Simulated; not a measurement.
# SnAuMg, r2SCAN: a self-consistent calculation at fixed positions

Program: an electronic-structure code (development build), plane waves with its own PAW datasets. The cell is strained, with displaced atoms. It was generated, and needn't be a real material.

## Input

Lengths are in Å, energies in eV and positions fractional. Keys for the starting density, mixing and convergence are left out.

```yaml
crystal:
  lattice:
    - [-0.013153, 3.161306, 3.18715]
    - [3.197035, -0.021108, 3.195105]
    - [3.200468, 3.172694, -0.024541]
  atoms:
    - { symbol: Sn, position: [0.986008, 0.988952, 0.004321] }
    - { symbol: Au, position: [0.257967, 0.261677, 0.287359] }
    - { symbol: Mg, position: [0.466269, 0.53546, 0.500634] }
kpoints:
  mp_grid: { grid: [5, 5, 5], shift: [0.5, 0.5, 0.0] }
magnetization:
  spin_polarized: false
scf:
  occupations: { method: gaussian, width: 0.2377 }
  lower_state_search: "off"
hamiltonian:
  pseudopotentials: { kind: paw }
  xc: r2scan
basis:
  ecutwfc: 500
```

## Result

- Free energy: -21129.7335 eV per cell, -7043.2445 eV per atom (its zero depends on the PAW datasets)
- Energy extrapolated to zero smearing: -21129.7196 eV per cell
- Valence electrons: 43
- k-points at the start of the run: 63
- Spin: not polarised

Electrons near each atom are the smooth valence density's integral over a sphere (radii in Å: Sn 1.40, Au 1.40, Mg 1.40). The spheres may overlap, only waves up to 11 Å⁻¹ are summed, and the values aren't ionic charges.

| Atom | Electrons |
|---|---|
| Sn 1 | 12.34 |
| Au 2 | 18.10 |
| Mg 3 | 9.00 |

Long-wave Fourier components of the smooth valence density, as its integral over the cell times exp(-iG·r), in electrons:

| h k l | d, Å | Re | Im |
|---|---|---|---|
| 0 0 1 | 3.705 | -1.36 | -13.6 |
| 0 1 0 | 3.700 | 1.02 | -11.3 |
| 1 0 0 | 3.687 | 1.28 | -14.5 |
| 1 1 1 | 3.667 | 6.56 | 14.1 |
| 0 1 1 | 3.205 | 3.86 | 2.49 |
| 1 1 0 | 3.203 | 3.46 | 2.80 |
| 1 0 1 | 3.177 | 3.80 | 5.50 |
| 1 0 -1 | 2.272 | 20.5 | 3.59 |
| 0 1 -1 | 2.267 | 20.4 | 0.60 |
| 1 -1 0 | 2.260 | 20.1 | 2.91 |
| 1 2 1 | 2.260 | 19.6 | -3.77 |
| 1 1 2 | 2.253 | 19.1 | -4.19 |
| 2 1 1 | 2.244 | 19.6 | -0.80 |
| 1 1 -1 | 1.938 | -0.04 | -5.57 |

This state isn't known to be the ground state.
